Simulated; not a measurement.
# In2Bi4S8Br2, a composed functional: a self-consistent calculation at fixed positions

Program: an electronic-structure code (development build), plane waves with its own PAW datasets. The cell is a known structure type with other elements put in, then strained and with its atoms displaced. It was generated, and needn't be a real material.

## Input

Lengths are in Å, energies in eV and positions fractional. Keys for the starting density, mixing and convergence are left out.

```yaml
crystal:
  lattice:
    - [0.016862, 3.915865, -0.034095]
    - [10.039972, -1.915241, -0.061832]
    - [-4.517666, 2.025745, -10.178223]
  atoms:
    - { symbol: In, position: [0.829134, 0.13014, 0.428846] }
    - { symbol: In, position: [0.089075, 0.88731, 0.584569] }
    - { symbol: Bi, position: [0.187452, 0.325155, 0.903558] }
    - { symbol: Bi, position: [0.739332, 0.707066, 0.092854] }
    - { symbol: Bi, position: [0.495741, 0.319611, 0.234653] }
    - { symbol: Bi, position: [0.419299, 0.66342, 0.75836] }
    - { symbol: S, position: [0.318222, 0.927822, 0.362006] }
    - { symbol: S, position: [0.719399, 0.079004, 0.665845] }
    - { symbol: S, position: [0.609892, 0.176222, 0.958588] }
    - { symbol: S, position: [0.387288, 0.845999, 0.029505] }
    - { symbol: S, position: [0.12576, 0.511458, 0.158201] }
    - { symbol: S, position: [0.789504, 0.505774, 0.829379] }
    - { symbol: S, position: [0.988853, 0.088894, 0.168822] }
    - { symbol: S, position: [0.02337, 0.860308, 0.775716] }
    - { symbol: Br, position: [0.455808, 0.317446, 0.543763] }
    - { symbol: Br, position: [0.635424, 0.679732, 0.475971] }
kpoints:
  mp_grid: { grid: [5, 2, 2], shift: [0.0, 0.0, 0.0] }
magnetization:
  spin_polarized: false
scf:
  occupations: { method: cold, width: 0.0591 }
  lower_state_search: "off"
hamiltonian:
  pseudopotentials: { kind: paw }
  xc: { exchange: rpbe, correlation: lda }
basis:
  ecutwfc: 420
```

## Result

- Free energy: -74405.8774 eV per cell, -4650.3673 eV per atom (its zero depends on the PAW datasets)
- Energy extrapolated to zero smearing: -74405.8774 eV per cell
- Valence electrons: 148
- k-points at the start of the run: 12
- Spin: not polarised

Electrons near each atom are the smooth valence density's integral over a sphere (radii in Å: In 1.40, Bi 1.40, S 1.32, Br 1.40). The spheres may overlap, only waves up to 11 Å⁻¹ are summed, and the values aren't ionic charges.

| Atom | Electrons |
|---|---|
| In 1 | 11.41 |
| In 2 | 11.64 |
| Bi 3 | 12.68 |
| Bi 4 | 12.67 |
| Bi 5 | 12.61 |
| Bi 6 | 12.67 |
| S 7 | 5.31 |
| S 8 | 5.37 |
| S 9 | 5.27 |
| S 10 | 5.32 |
| S 11 | 5.28 |
| S 12 | 5.37 |
| S 13 | 5.19 |
| S 14 | 5.48 |
| Br 15 | 6.24 |
| Br 16 | 6.21 |

Long-wave Fourier components of the smooth valence density, as its integral over the cell times exp(-iG·r), in electrons:

| h k l | d, Å | Re | Im |
|---|---|---|---|
| 0 0 1 | 10.195 | 4.88 | 3.86 |
| 0 1 0 | 9.210 | 1.96 | 0.68 |
| 0 1 -1 | 8.807 | -6.71 | 2.80 |
| 0 1 1 | 5.781 | -33.9 | -1.71 |
| 0 1 -2 | 5.485 | -8.19 | 2.79 |
| 0 0 2 | 5.098 | 0.73 | -4.58 |
| 0 2 -1 | 5.016 | -9.39 | 0.78 |
| 0 2 0 | 4.605 | -22.6 | 1.42 |
| 0 2 -2 | 4.403 | -8.67 | 0.63 |
| 0 1 2 | 3.855 | 29.8 | -4.59 |
| 1 -1 1 | 3.823 | -4.67 | 3.46 |
| 1 0 0 | 3.821 | -7.02 | 1.80 |
| 1 0 1 | 3.730 | 7.28 | 0.45 |
| 0 1 -3 | 3.706 | -16.1 | 5.34 |

This state isn't known to be the ground state.
